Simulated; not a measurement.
# Se2Ni2, PBE: a self-consistent calculation at fixed positions

Program: an electronic-structure code (development build), plane waves with its own PAW datasets. The cell is a known structure type with other elements put in, then strained and with its atoms displaced. It was generated, and needn't be a real material.

## Input

Lengths are in Å, energies in eV and positions fractional. Keys for the starting density, mixing and convergence are left out.

```yaml
crystal:
  lattice:
    - [1.819615, 3.103009, -0.028499]
    - [-1.818586, 3.102415, -0.020651]
    - [-0.011132, -0.040254, 5.078438]
  atoms:
    - { symbol: Se, position: [0.373921, 0.327528, 0.300825] }
    - { symbol: Se, position: [0.543, 0.775917, 0.783404] }
    - { symbol: Ni, position: [0.944008, 0.048249, 0.02967] }
    - { symbol: Ni, position: [0.974233, 0.990797, 0.515633] }
kpoints:
  mp_grid: { grid: [6, 6, 4], shift: [0.0, 0.5, 0.5] }
magnetization:
  spin_polarized: false
scf:
  occupations: { method: fermi_dirac }
  lower_state_search: "off"
hamiltonian:
  pseudopotentials: { kind: paw }
  xc: pbe
basis:
  ecutwfc: 420
```

## Result

- Free energy: -22617.7247 eV per cell, -5654.4312 eV per atom (its zero depends on the PAW datasets)
- Energy extrapolated to zero smearing: -22617.6870 eV per cell
- Valence electrons: 68
- k-points at the start of the run: 72
- Spin: not polarised

Electrons near each atom are the smooth valence density's integral over a sphere (radii in Å: Se 1.40, Ni 1.38). The spheres may overlap, only waves up to 11 Å⁻¹ are summed, and the values aren't ionic charges.

| Atom | Electrons |
|---|---|
| Se 1 | 15.39 |
| Se 2 | 15.29 |
| Ni 3 | 18.01 |
| Ni 4 | 18.21 |

Long-wave Fourier components of the smooth valence density, as its integral over the cell times exp(-iG·r), in electrons:

| h k l | d, Å | Re | Im |
|---|---|---|---|
| 0 0 1 | 5.078 | -1.64 | -1.01 |
| 1 0 0 | 3.139 | 8.23 | 2.09 |
| 0 1 0 | 3.138 | 23.7 | -2.19 |
| 1 1 0 | 3.102 | 19.3 | 4.20 |
| 1 0 -1 | 2.684 | 8.22 | 8.86 |
| 0 1 -1 | 2.675 | 20.0 | -4.68 |
| 1 1 -1 | 2.666 | -17.6 | -4.66 |
| 0 1 1 | 2.664 | -17.7 | 5.31 |
| 1 0 1 | 2.656 | -9.31 | 1.31 |
| 1 1 1 | 2.629 | 17.8 | -9.37 |
| 0 0 2 | 2.539 | 7.30 | 2.72 |
| 1 0 -2 | 1.986 | 26.2 | 19.3 |
| 1 1 -2 | 1.980 | 25.4 | 11.7 |
| 0 1 -2 | 1.978 | 21.2 | 3.50 |

This state isn't known to be the ground state.
